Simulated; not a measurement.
# LaO3Al, r2SCAN with spin-orbit coupling: a self-consistent calculation at fixed positions

Program: an electronic-structure code (development build), plane waves with its own PAW datasets. The cell is strained, with displaced atoms. It was generated, and needn't be a real material.

## Input

Lengths are in Å, energies in eV and positions fractional. Keys for the starting density, mixing and convergence are left out.

```yaml
crystal:
  lattice:
    - [3.647914, 0.153166, -0.013958]
    - [0.153166, 3.73116, 0.062154]
    - [-0.013958, 0.062154, 3.716028]
  atoms:
    - { symbol: La, position: [0.49039, 0.485486, 0.502028] }
    - { symbol: O, position: [0.494672, 0.002991, 0.003725] }
    - { symbol: O, position: [0.997093, 0.495432, 0.009259] }
    - { symbol: O, position: [0.992964, 0.000799, 0.495745] }
    - { symbol: Al, position: [0.00427, 0.004699, 0.998734] }
kpoints:
  mp_grid: { grid: [5, 5, 5], shift: [0.0, 0.5, 0.5] }
magnetization:
  noncollinear: true
  spin_orbit: true
scf:
  occupations: { method: gaussian, width: 0.0641 }
hamiltonian:
  pseudopotentials: { kind: paw_fr }
  xc: r2scan
basis:
  ecutwfc: 500
```

## Result

- Free energy: -8506.3334 eV per cell, -1701.2667 eV per atom (its zero depends on the PAW datasets)
- Energy extrapolated to zero smearing: -8506.3334 eV per cell
- Valence electrons: 32
- k-points at the start of the run: 63
- Spin: spinor wavefunctions, with every site's spin moment under 0.01 μB

Electrons near each atom are the smooth valence density's integral over a sphere (radii in Å: La 1.40, O 0.95, Al 1.40). The spheres may overlap, only waves up to 11 Å⁻¹ are summed, and the values aren't ionic charges.

| Atom | Electrons |
|---|---|
| La 1 | 8.26 |
| O 2 | 5.92 |
| O 3 | 5.90 |
| O 4 | 5.91 |
| Al 5 | 4.68 |

Long-wave Fourier components of the smooth valence density, as the integral over the cell of the density times exp(-iG·r), in electrons:

| h k l | d, Å | Re | Im |
|---|---|---|---|
| 0 1 0 | 3.720 | 0.59 | -0.80 |
| 0 0 1 | 3.714 | 0.56 | -0.48 |
| 1 0 0 | 3.638 | 0.60 | -0.21 |
| 1 1 0 | 2.716 | -0.70 | 0.38 |
| 0 1 1 | 2.674 | -0.74 | 0.10 |
| 1 0 -1 | 2.612 | -0.86 | 0.22 |
| 1 0 1 | 2.587 | -0.89 | -0.37 |
| 0 1 -1 | 2.585 | -0.88 | 0.09 |
| 1 -1 0 | 2.499 | -1.03 | -0.06 |
| 1 1 1 | 2.211 | -12.6 | -0.46 |
| 1 1 -1 | 2.175 | -12.3 | -0.86 |
| 1 -1 -1 | 2.102 | -11.7 | -0.46 |
| 1 -1 1 | 2.046 | -11.2 | -0.05 |
| 0 2 0 | 1.860 | 9.19 | 0.21 |

This state isn't known to be the ground state.
